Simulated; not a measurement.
# LaCoO2N, r2SCAN +U: a self-consistent calculation at fixed positions

Program: an electronic-structure code (development build), plane waves with its own PAW datasets. The cell is a crystal's, with a point defect. It was generated, and needn't be a real material.

## Input

Lengths are in Å, energies in eV and positions fractional. Keys for the starting density, mixing and convergence are left out.

```yaml
crystal:
  lattice:
    - [3.916103, -0.005662, -0.009598]
    - [-0.005662, 3.903688, -0.007537]
    - [-0.009598, -0.007537, 3.899541]
  atoms:
    - { symbol: La, position: [0.001747, 0.996152, 0.00456] }
    - { symbol: Co, position: [0.508245, 0.496129, 0.482356], spin: 3.0 }
    - { symbol: O, position: [0.507306, 0.5054, 0.989705] }
    - { symbol: "N", position: [0.002144, 0.492675, 0.500104] }
    - { symbol: O, position: [0.50888, 0.015086, 0.506987] }
kpoints:
  mp_grid: { grid: [5, 5, 5], shift: [0.0, 0.5, 0.0] }
magnetization:
  spin_polarized: true
scf:
  occupations: { method: cold, width: 0.1061 }
  lower_state_search: full
hamiltonian:
  pseudopotentials: { kind: paw }
  xc: r2scan
  hubbard:
    projectors: all-electron-ortho-atomic
    sites: [{ species: Co, l: d, u_eff: 3.81 }]
basis:
  ecutwfc: 500
```

## Result

- Free energy: -12919.2762 eV per cell, -2583.8552 eV per atom (its zero depends on the PAW datasets)
- Energy extrapolated to zero smearing: -12919.2765 eV per cell
- Valence electrons: 45
- k-points at the start of the run: 63
- Spin: collinear
- Total spin moment of the cell: about 1.0 μB

Electrons near each atom are the smooth valence density's integral over a sphere (radii in Å: La 1.40, Co 1.39, O 0.95, N 1.02). The spheres may overlap, only waves up to 11 Å⁻¹ are summed, and the values aren't ionic charges. The spin moments are the program's own, from other spheres that don't overlap.

| Atom | Electrons | Spin moment, μB |
|---|---|---|
| La 1 | 8.08 | 0.01 |
| Co 2 | 17.50 | 1.98 |
| O 3 | 5.70 | -0.18 |
| N 4 | 4.76 | -0.68 |
| O 5 | 5.70 | -0.16 |

Eigenvalues of the Hubbard occupation matrices (spin up; spin down):

- Co 2 3d: 0.83 0.86 0.98 0.99 1.00; 0.09 0.18 0.24 0.99 0.99

Long-wave Fourier components of the smooth valence density, as its integral over the cell times exp(-iG·r), in electrons:

| h k l | d, Å | Re | Im |
|---|---|---|---|
| 1 0 0 | 3.916 | -14.2 | 1.12 |
| 0 1 0 | 3.904 | -12.2 | -0.69 |
| 0 0 1 | 3.900 | -12.1 | -1.14 |
| 1 0 -1 | 2.770 | 12.0 | -1.41 |
| 1 -1 0 | 2.769 | 12.1 | -1.05 |
| 0 1 -1 | 2.764 | 9.92 | -0.06 |
| 1 1 0 | 2.761 | 12.1 | -0.08 |
| 1 0 1 | 2.756 | 12.0 | 0.11 |
| 0 1 1 | 2.753 | 9.86 | 2.20 |
| 1 1 -1 | 2.260 | 1.29 | 0.74 |
| 1 -1 -1 | 2.258 | 1.32 | 1.83 |
| 1 -1 1 | 2.257 | 1.23 | -0.48 |
| 1 1 1 | 2.247 | 1.12 | -1.57 |
| 2 0 0 | 1.958 | 18.3 | -1.64 |

This state isn't known to be the ground state.
